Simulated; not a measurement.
# Ce4Sb4Rh4, PBE: a self-consistent calculation at fixed positions

Program: an electronic-structure code (development build), plane waves with its own PAW datasets. The cell is a crystal's, with a point defect. It was generated, and needn't be a real material.

## Input

Lengths are in Å, energies in eV and positions fractional. Keys for the starting density, mixing and convergence are left out.

```yaml
crystal:
  lattice:
    - [7.331643, 0.044441, 0.059497]
    - [0.027693, 4.429281, 0.124714]
    - [0.063144, 0.212404, 7.880703]
  atoms:
    - { symbol: Ce, position: [0.992221, 0.241985, 0.699805] }
    - { symbol: Ce, position: [0.470891, 0.724559, 0.219268] }
    - { symbol: Ce, position: [0.511261, 0.221941, 0.790868] }
    - { symbol: Ce, position: [0.981333, 0.663601, 0.306363] }
    - { symbol: Sb, position: [0.29616, 0.305433, 0.394826] }
    - { symbol: Rh, position: [0.211685, 0.692419, 0.937213] }
    - { symbol: Rh, position: [0.815978, 0.302711, 0.094314] }
    - { symbol: Rh, position: [0.685157, 0.758199, 0.612072] }
    - { symbol: Sb, position: [0.189882, 0.258396, 0.062922] }
    - { symbol: Sb, position: [0.315889, 0.746374, 0.564899] }
    - { symbol: Sb, position: [0.663308, 0.309992, 0.406569] }
    - { symbol: Rh, position: [0.822258, 0.729691, 0.895076] }
kpoints:
  mp_grid: { grid: [3, 4, 3], shift: [0.0, 0.0, 0.5] }
magnetization:
  spin_polarized: false
scf:
  occupations: { method: fermi_dirac }
  lower_state_search: "off"
hamiltonian:
  pseudopotentials: { kind: paw }
  xc: pbe
basis:
  ecutwfc: 420
```

## Result

- Free energy: -77851.7786 eV per cell, -6487.6482 eV per atom (its zero depends on the PAW datasets)
- Energy extrapolated to zero smearing: -77851.4312 eV per cell
- Valence electrons: 176
- k-points at the start of the run: 19
- Spin: not polarised

Electrons near each atom are the smooth valence density's integral over a sphere (radii in Å: Ce 1.40, Sb 1.40, Rh 1.40). The spheres may overlap, only waves up to 11 Å⁻¹ are summed, and the values aren't ionic charges.

| Atom | Electrons |
|---|---|
| Ce 1 | 9.38 |
| Ce 2 | 9.71 |
| Ce 3 | 9.41 |
| Ce 4 | 9.55 |
| Sb 5 | 13.82 |
| Rh 6 | 16.69 |
| Rh 7 | 16.37 |
| Rh 8 | 16.45 |
| Sb 9 | 13.83 |
| Sb 10 | 13.54 |
| Sb 11 | 13.53 |
| Rh 12 | 16.34 |

Long-wave Fourier components of the smooth valence density, as the integral over the cell of the density times exp(-iG·r), in electrons:

| h k l | d, Å | Re | Im |
|---|---|---|---|
| 0 0 1 | 7.871 | 3.93 | 1.33 |
| 1 0 0 | 7.330 | -0.48 | 1.84 |
| 1 0 1 | 5.407 | 18.3 | -1.81 |
| 1 0 -1 | 5.323 | 31.8 | -2.59 |
| 0 1 0 | 4.424 | -22.9 | 4.70 |
| 0 1 1 | 3.950 | -25.8 | 7.99 |
| 0 0 2 | 3.935 | 18.5 | 3.04 |
| 1 1 0 | 3.807 | -4.17 | -2.10 |
| 0 1 -1 | 3.769 | 21.0 | -12.5 |
| 1 -1 0 | 3.768 | -3.42 | 3.23 |
| 2 0 0 | 3.665 | -39.5 | 4.53 |
| 1 1 1 | 3.504 | -4.89 | -6.49 |
| 1 0 2 | 3.490 | 9.11 | -11.9 |
| 1 -1 -1 | 3.451 | -4.12 | -7.68 |

This state isn't known to be the ground state. Spin polarisation was switched off, and a magnetic state may lie much lower.
